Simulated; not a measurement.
# Sn2Ir2S8Ni4, PBEsol: a self-consistent calculation at fixed positions

Program: an electronic-structure code (development build), plane waves with its own PAW datasets. The cell is a slab in vacuum. It was generated, and needn't be a real material.

## Input

Lengths are in Å, energies in eV and positions fractional. Keys for the starting density, mixing and convergence are left out.

```yaml
crystal:
  lattice:
    - [5.339396, 0.0, 0.0]
    - [-0.147845, 5.090748, 0.0]
    - [0.0, 0.0, 21.326749]
  atoms:
    - { symbol: Sn, position: [0.848935, 8.2e-05, 0.217307] }
    - { symbol: Sn, position: [0.260873, 0.600164, 0.470185] }
    - { symbol: Ir, position: [0.349975, 0.502499, 0.216477] }
    - { symbol: Ir, position: [0.754495, 0.098287, 0.47092] }
    - { symbol: S, position: [0.612339, 0.731322, 0.152208] }
    - { symbol: S, position: [0.026788, 0.307297, 0.406988] }
    - { symbol: S, position: [0.680986, 0.178601, 0.032729] }
    - { symbol: S, position: [0.072968, 0.776537, 0.283754] }
    - { symbol: S, position: [0.145209, 0.237729, 0.151854] }
    - { symbol: S, position: [0.529242, 0.835247, 0.402172] }
    - { symbol: S, position: [0.162643, 0.700715, 0.03711] }
    - { symbol: S, position: [0.560579, 0.281512, 0.282248] }
    - { symbol: Ni, position: [0.893641, 0.478111, 0.090339] }
    - { symbol: Ni, position: [0.294627, 0.042183, 0.342535] }
    - { symbol: Ni, position: [0.40169, 0.961628, 0.089716] }
    - { symbol: Ni, position: [0.804876, 0.56561, 0.340889] }
kpoints:
  mp_grid: { grid: [4, 4, 1], shift: [0.5, 0.5, 0.0] }
magnetization:
  spin_polarized: false
scf:
  occupations: { method: fermi_dirac }
  lower_state_search: "off"
hamiltonian:
  pseudopotentials: { kind: paw }
  xc: pbesol
basis:
  ecutwfc: 420
```

## Result

- Free energy: -65793.1118 eV per cell, -4112.0695 eV per atom (its zero depends on the PAW datasets)
- Energy extrapolated to zero smearing: -65792.8410 eV per cell
- Valence electrons: 182
- k-points at the start of the run: 8
- Spin: not polarised

Electrons near each atom are the smooth valence density's integral over a sphere (radii in Å: Sn 1.40, Ir 1.40, S 1.32, Ni 1.38). The spheres may overlap, only waves up to 11 Å⁻¹ are summed, and the values aren't ionic charges.

| Atom | Electrons |
|---|---|
| Sn 1 | 12.64 |
| Sn 2 | 12.29 |
| Ir 3 | 16.33 |
| Ir 4 | 15.84 |
| S 5 | 5.71 |
| S 6 | 5.58 |
| S 7 | 5.14 |
| S 8 | 5.74 |
| S 9 | 5.60 |
| S 10 | 5.66 |
| S 11 | 5.27 |
| S 12 | 5.67 |
| Ni 13 | 17.80 |
| Ni 14 | 17.99 |
| Ni 15 | 18.00 |
| Ni 16 | 17.79 |

Long-wave Fourier components of the smooth valence density, as its integral over the cell times exp(-iG·r), in electrons:

| h k l | d, Å | Re | Im |
|---|---|---|---|
| 0 0 1 | 21.327 | -6.83 | -115 |
| 0 0 2 | 10.663 | 1.55 | -1.21 |
| 0 0 3 | 7.109 | -3.74 | -42.0 |
| 1 0 0 | 5.337 | -1.90 | 0.27 |
| 0 0 4 | 5.332 | -8.31 | -15.0 |
| 1 0 1 | 5.178 | -3.29 | -0.75 |
| 1 0 -1 | 5.178 | 1.24 | -4.21 |
| 0 1 0 | 5.091 | 1.01 | 2.53 |
| 0 1 1 | 4.952 | -0.96 | 3.79 |
| 0 1 -1 | 4.952 | -6.50 | 0.49 |
| 1 0 2 | 4.773 | -0.12 | 7.34 |
| 1 0 -2 | 4.773 | 2.83 | 3.16 |
| 0 1 2 | 4.594 | 5.71 | 1.73 |
| 0 1 -2 | 4.594 | 4.81 | -5.75 |

This state isn't known to be the ground state.
